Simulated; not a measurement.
# Cd2Rh4O8, a composed functional: a self-consistent calculation at fixed positions

Program: an electronic-structure code (development build), plane waves with its own PAW datasets. The cell is disordered. It was generated, and needn't be a real material.

## Input

Lengths are in Å, energies in eV and positions fractional. Keys for the starting density, mixing and convergence are left out.

```yaml
crystal:
  lattice:
    - [6.175358, 1.427014, -0.237079]
    - [0.448577, 5.380106, 0.103425]
    - [-0.399008, -0.195689, 5.459846]
  atoms:
    - { symbol: Cd, position: [0.415843, 0.438336, 0.25981] }
    - { symbol: Cd, position: [0.635451, 0.846134, 0.131148] }
    - { symbol: Rh, position: [0.123018, 0.864252, 0.863082] }
    - { symbol: Rh, position: [0.082171, 0.389188, 0.666973] }
    - { symbol: Rh, position: [0.486993, 0.012151, 0.593409] }
    - { symbol: Rh, position: [0.918771, 0.147656, 0.262657] }
    - { symbol: O, position: [0.651744, 0.604912, 0.773237] }
    - { symbol: O, position: [0.404769, 0.50452, 0.731888] }
    - { symbol: O, position: [0.732187, 0.532483, 0.445154] }
    - { symbol: O, position: [0.890715, 0.48407, 0.000809] }
    - { symbol: O, position: [0.612241, 0.240975, 0.912528] }
    - { symbol: O, position: [0.035967, 0.668407, 0.197382] }
    - { symbol: O, position: [0.279786, 0.084843, 0.19115] }
    - { symbol: O, position: [0.189335, 0.792875, 0.454616] }
kpoints:
  mp_grid: { grid: [3, 4, 4], shift: [0.5, 0.5, 0.0] }
magnetization:
  spin_polarized: false
scf:
  occupations: { method: methfessel_paxton, width: 0.1105 }
  lower_state_search: "off"
hamiltonian:
  pseudopotentials: { kind: paw }
  xc:
    exchange: { pbe: { weight: 1.0, kappa: 1.221, mu: 0.1909 } }
    correlation: pbesol
total_charge: -1
basis:
  ecutwfc: 420
```

## Result

- Free energy: -46565.6306 eV per cell, -3326.1165 eV per atom (its zero depends on the PAW datasets)
- Energy extrapolated to zero smearing: -46565.6304 eV per cell
- Valence electrons: 157
- k-points at the start of the run: 24
- Spin: not polarised

Electrons near each atom are the smooth valence density's integral over a sphere (radii in Å: Cd 1.40, Rh 1.40, O 0.95). The spheres may overlap, only waves up to 11 Å⁻¹ are summed, and the values aren't ionic charges.

| Atom | Electrons |
|---|---|
| Cd 1 | 18.72 |
| Cd 2 | 18.84 |
| Rh 3 | 15.89 |
| Rh 4 | 15.92 |
| Rh 5 | 15.92 |
| Rh 6 | 15.94 |
| O 7 | 5.41 |
| O 8 | 5.39 |
| O 9 | 5.47 |
| O 10 | 5.44 |
| O 11 | 5.43 |
| O 12 | 5.45 |
| O 13 | 5.49 |
| O 14 | 5.44 |

Long-wave Fourier components of the smooth valence density, as its integral over the cell times exp(-iG·r), in electrons:

| h k l | d, Å | Re | Im |
|---|---|---|---|
| 1 0 0 | 6.002 | -7.18 | -5.17 |
| 0 0 1 | 5.440 | 3.31 | -12.9 |
| 0 1 0 | 5.143 | -1.21 | 2.32 |
| 1 1 0 | 4.669 | -4.01 | -1.28 |
| 1 0 -1 | 4.283 | -7.37 | 4.11 |
| 1 0 1 | 3.818 | 15.9 | 16.7 |
| 0 1 1 | 3.763 | 2.11 | 7.53 |
| 0 1 -1 | 3.712 | 8.60 | 14.9 |
| 1 1 -1 | 3.686 | -1.12 | 12.2 |
| 1 -1 0 | 3.425 | 0.33 | 5.37 |
| 1 1 1 | 3.415 | 11.3 | -5.01 |
| 2 1 0 | 3.022 | 28.4 | -26.6 |
| 1 -1 -1 | 3.001 | -6.43 | 14.5 |
| 2 0 0 | 3.001 | 20.6 | -15.0 |

This state isn't known to be the ground state.
